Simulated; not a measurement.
# Nb4Rh4Ga4, a composed functional: a self-consistent calculation at fixed positions

Program: an electronic-structure code (development build), plane waves with its own PAW datasets. The cell is a known structure type with other elements put in, then strained and with its atoms displaced. It was generated, and needn't be a real material.

## Input

Lengths are in Å, energies in eV and positions fractional. Keys for the starting density, mixing and convergence are left out.

```yaml
crystal:
  lattice:
    - [6.234597, -0.006152, -0.030913]
    - [-0.00371, 3.774266, -0.020632]
    - [-0.035493, -0.039287, 7.096426]
  atoms:
    - { symbol: Nb, position: [0.946206, 0.23846, 0.693432] }
    - { symbol: Nb, position: [0.511822, 0.750891, 0.174108] }
    - { symbol: Nb, position: [0.494504, 0.236835, 0.809439] }
    - { symbol: Nb, position: [0.029156, 0.745549, 0.327812] }
    - { symbol: Rh, position: [0.346843, 0.28799, 0.448012] }
    - { symbol: Rh, position: [0.130857, 0.777753, 0.936349] }
    - { symbol: Rh, position: [0.860643, 0.282978, 0.057858] }
    - { symbol: Rh, position: [0.624327, 0.744621, 0.556912] }
    - { symbol: Ga, position: [0.763885, 0.260096, 0.382121] }
    - { symbol: Ga, position: [0.746293, 0.752275, 0.883396] }
    - { symbol: Ga, position: [0.224453, 0.271356, 0.109222] }
    - { symbol: Ga, position: [0.261359, 0.783794, 0.64634] }
kpoints:
  mp_grid: { grid: [3, 5, 3], shift: [0.0, 0.5, 0.5] }
magnetization:
  spin_polarized: false
scf:
  occupations: { method: fermi_dirac, width: 0.0537 }
  lower_state_search: "off"
hamiltonian:
  pseudopotentials: { kind: paw }
  xc:
    exchange: { pbe: { weight: 1.0, kappa: 1.175, mu: 0.2418 } }
    correlation: pbesol
basis:
  ecutwfc: 420
```

## Result

- Free energy: -59262.1075 eV per cell, -4938.5090 eV per atom (its zero depends on the PAW datasets)
- Energy extrapolated to zero smearing: -59262.0636 eV per cell
- Valence electrons: 172
- k-points at the start of the run: 23
- Spin: not polarised

Electrons near each atom are the smooth valence density's integral over a sphere (radii in Å: Nb 1.40, Rh 1.40, Ga 1.40). The spheres may overlap, only waves up to 11 Å⁻¹ are summed, and the values aren't ionic charges.

| Atom | Electrons |
|---|---|
| Nb 1 | 11.58 |
| Nb 2 | 11.40 |
| Nb 3 | 11.63 |
| Nb 4 | 11.50 |
| Rh 5 | 16.71 |
| Rh 6 | 16.94 |
| Rh 7 | 16.90 |
| Rh 8 | 16.83 |
| Ga 9 | 12.98 |
| Ga 10 | 13.27 |
| Ga 11 | 13.17 |
| Ga 12 | 13.20 |

Long-wave Fourier components of the smooth valence density, as its integral over the cell times exp(-iG·r), in electrons:

| h k l | d, Å | Re | Im |
|---|---|---|---|
| 0 0 1 | 7.096 | 1.72 | 3.98 |
| 1 0 0 | 6.234 | 1.62 | 0.99 |
| 1 0 -1 | 4.707 | 20.2 | 3.75 |
| 1 0 1 | 4.660 | 18.0 | -2.74 |
| 0 1 0 | 3.774 | -2.40 | 0.33 |
| 0 0 2 | 3.548 | 16.5 | 0.86 |
| 0 1 -1 | 3.347 | 16.2 | -5.96 |
| 0 1 1 | 3.317 | -14.1 | 7.32 |
| 1 -1 0 | 3.232 | -1.71 | 1.86 |
| 1 1 0 | 3.226 | 3.52 | -6.51 |
| 2 0 0 | 3.117 | -17.0 | 0.08 |
| 1 0 -2 | 3.097 | 11.6 | -3.48 |
| 1 0 2 | 3.070 | -10.7 | 4.72 |
| 1 1 -1 | 2.953 | -0.33 | -4.79 |

This state isn't known to be the ground state.
